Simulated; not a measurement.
# BaIn2S2, PBE: a self-consistent calculation at fixed positions

Program: an electronic-structure code (development build), plane waves with its own PAW datasets. The cell is a known structure type with other elements put in, at an estimated volume. It was generated, and needn't be a real material.

## Input

Lengths are in Å, energies in eV and positions fractional. Keys for the starting density, mixing and convergence are left out.

```yaml
crystal:
  lattice:
    - [4.475438, 0.0, 0.0]
    - [-2.237719, 3.875845, 0.0]
    - [0.0, 0.0, 7.340697]
  atoms:
    - { symbol: Ba, position: [0.0, 0.0, 0.0] }
    - { symbol: In, position: [0.3333, 0.6667, 0.6225] }
    - { symbol: In, position: [0.6667, 0.3333, 0.3775] }
    - { symbol: S, position: [0.3333, 0.6667, 0.2529] }
    - { symbol: S, position: [0.6667, 0.3333, 0.7471] }
kpoints:
  mp_grid: { grid: [5, 5, 3], shift: [0.0, 0.0, 0.0] }
magnetization:
  spin_polarized: false
scf:
  occupations: { method: fermi_dirac }
  lower_state_search: "off"
hamiltonian:
  pseudopotentials: { kind: paw }
  xc: pbe
basis:
  ecutwfc: 420
```

## Result

- Free energy: -18951.7339 eV per cell, -3790.3468 eV per atom (its zero depends on the PAW datasets)
- Energy extrapolated to zero smearing: -18951.7034 eV per cell
- Valence electrons: 48
- k-points at the start of the run: 24
- Spin: not polarised

Electrons near each atom are the smooth valence density's integral over a sphere (radii in Å: Ba 1.40, In 1.40, S 1.32). The spheres may overlap, only waves up to 11 Å⁻¹ are summed, and the values aren't ionic charges.

| Atom | Electrons |
|---|---|
| Ba 1 | 7.40 |
| In 2 | 11.51 |
| In 3 | 11.51 |
| S 4 | 5.37 |
| S 5 | 5.37 |

Long-wave Fourier components of the smooth valence density, as its integral over the cell times exp(-iG·r), in electrons:

| h k l | d, Å | Re | Im |
|---|---|---|---|
| 0 0 1 | 7.341 | -8.83 | 0.00 |
| 0 1 0 | 3.876 | -7.87 | 0.00 |
| 1 0 0 | 3.876 | -7.87 | 0.00 |
| 1 -1 0 | 3.876 | -7.88 | 0.00 |
| 0 0 2 | 3.670 | -1.89 | 0.00 |
| 0 1 1 | 3.427 | 5.88 | 0.00 |
| 0 1 -1 | 3.427 | 14.8 | 0.00 |
| 1 0 1 | 3.427 | 14.8 | 0.00 |
| 1 0 -1 | 3.427 | 5.88 | 0.00 |
| 1 -1 1 | 3.427 | 5.89 | 0.00 |
| 1 -1 -1 | 3.427 | 14.9 | 0.00 |
| 0 1 2 | 2.665 | 16.2 | 0.00 |
| 0 1 -2 | 2.665 | -7.05 | 0.00 |
| 1 0 2 | 2.665 | -7.05 | 0.00 |

This state isn't known to be the ground state.
